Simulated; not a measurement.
# IrCo2Sr3O6, a composed functional: a self-consistent calculation at fixed positions

Program: an electronic-structure code (development build), plane waves with its own PAW datasets. The cell is a known structure type with other elements put in, at an estimated volume. It was generated, and needn't be a real material.

## Input

Lengths are in Å, energies in eV and positions fractional. Keys for the starting density, mixing and convergence are left out.

```yaml
crystal:
  lattice:
    - [2.84410263, 4.91327115, 0.0]
    - [2.84410263, -4.91327115, 0.0]
    - [1.94972902, 0.0, -5.37141114]
  atoms:
    - { symbol: Ir, position: [0.0, 0.0, 0.0] }
    - { symbol: Co, position: [0.66744, 0.33256, 0.0] }
    - { symbol: Co, position: [0.33256, 0.66744, 0.0] }
    - { symbol: Sr, position: [0.5, 0.5, 0.5] }
    - { symbol: Sr, position: [0.8322, 0.1678, 0.5] }
    - { symbol: Sr, position: [0.1678, 0.8322, 0.5] }
    - { symbol: O, position: [0.6362, 0.9292, 0.2153] }
    - { symbol: O, position: [0.0708, 0.3638, 0.7847] }
    - { symbol: O, position: [0.3638, 0.0708, 0.7847] }
    - { symbol: O, position: [0.9292, 0.6362, 0.2153] }
    - { symbol: O, position: [0.7788, 0.7788, 0.7946] }
    - { symbol: O, position: [0.2212, 0.2212, 0.2054] }
kpoints:
  mp_grid: { grid: [4, 4, 4], shift: [0.0, 0.0, 0.5] }
magnetization:
  spin_polarized: false
scf:
  occupations: { method: fermi_dirac }
  lower_state_search: "off"
hamiltonian:
  pseudopotentials: { kind: paw }
  xc: { exchange: r2scan, correlation: pbe }
basis:
  ecutwfc: 500
```

## Result

- Free energy: -36284.9217 eV per cell, -3023.7435 eV per atom (its zero depends on the PAW datasets)
- Energy extrapolated to zero smearing: -36284.6858 eV per cell
- Valence electrons: 117
- k-points at the start of the run: 20
- Spin: not polarised

Electrons near each atom are the smooth valence density's integral over a sphere (radii in Å: Ir 1.40, Co 1.39, Sr 1.40, O 0.95). The spheres may overlap, only waves up to 11 Å⁻¹ are summed, and the values aren't ionic charges.

| Atom | Electrons |
|---|---|
| Ir 1 | 16.60 |
| Co 2 | 16.12 |
| Co 3 | 16.12 |
| Sr 4 | 8.31 |
| Sr 5 | 8.30 |
| Sr 6 | 8.30 |
| O 7 | 5.76 |
| O 8 | 5.76 |
| O 9 | 5.76 |
| O 10 | 5.76 |
| O 11 | 5.76 |
| O 12 | 5.76 |

Long-wave Fourier components of the smooth valence density, as its integral over the cell times exp(-iG·r), in electrons:

| h k l | d, Å | Re | Im |
|---|---|---|---|
| 0 0 1 | 5.371 | 30.1 | 0.00 |
| 1 -1 0 | 4.913 | 3.33 | 0.00 |
| 0 1 0 | 4.697 | 3.23 | 0.00 |
| 1 0 0 | 4.697 | 3.23 | 0.00 |
| 0 1 1 | 4.217 | 1.81 | 0.00 |
| 1 0 1 | 4.217 | 1.81 | 0.00 |
| 1 -1 1 | 3.625 | -0.66 | 0.00 |
| 1 -1 -1 | 3.625 | -0.66 | 0.00 |
| 0 1 -1 | 3.104 | -3.54 | 0.00 |
| 1 0 -1 | 3.104 | -3.54 | 0.00 |
| 1 1 1 | 2.805 | 18.8 | 0.00 |
| 1 -2 0 | 2.793 | 18.9 | 0.00 |
| 2 -1 0 | 2.793 | 18.9 | 0.00 |
| 0 1 2 | 2.707 | -6.42 | 0.00 |

This state isn't known to be the ground state.
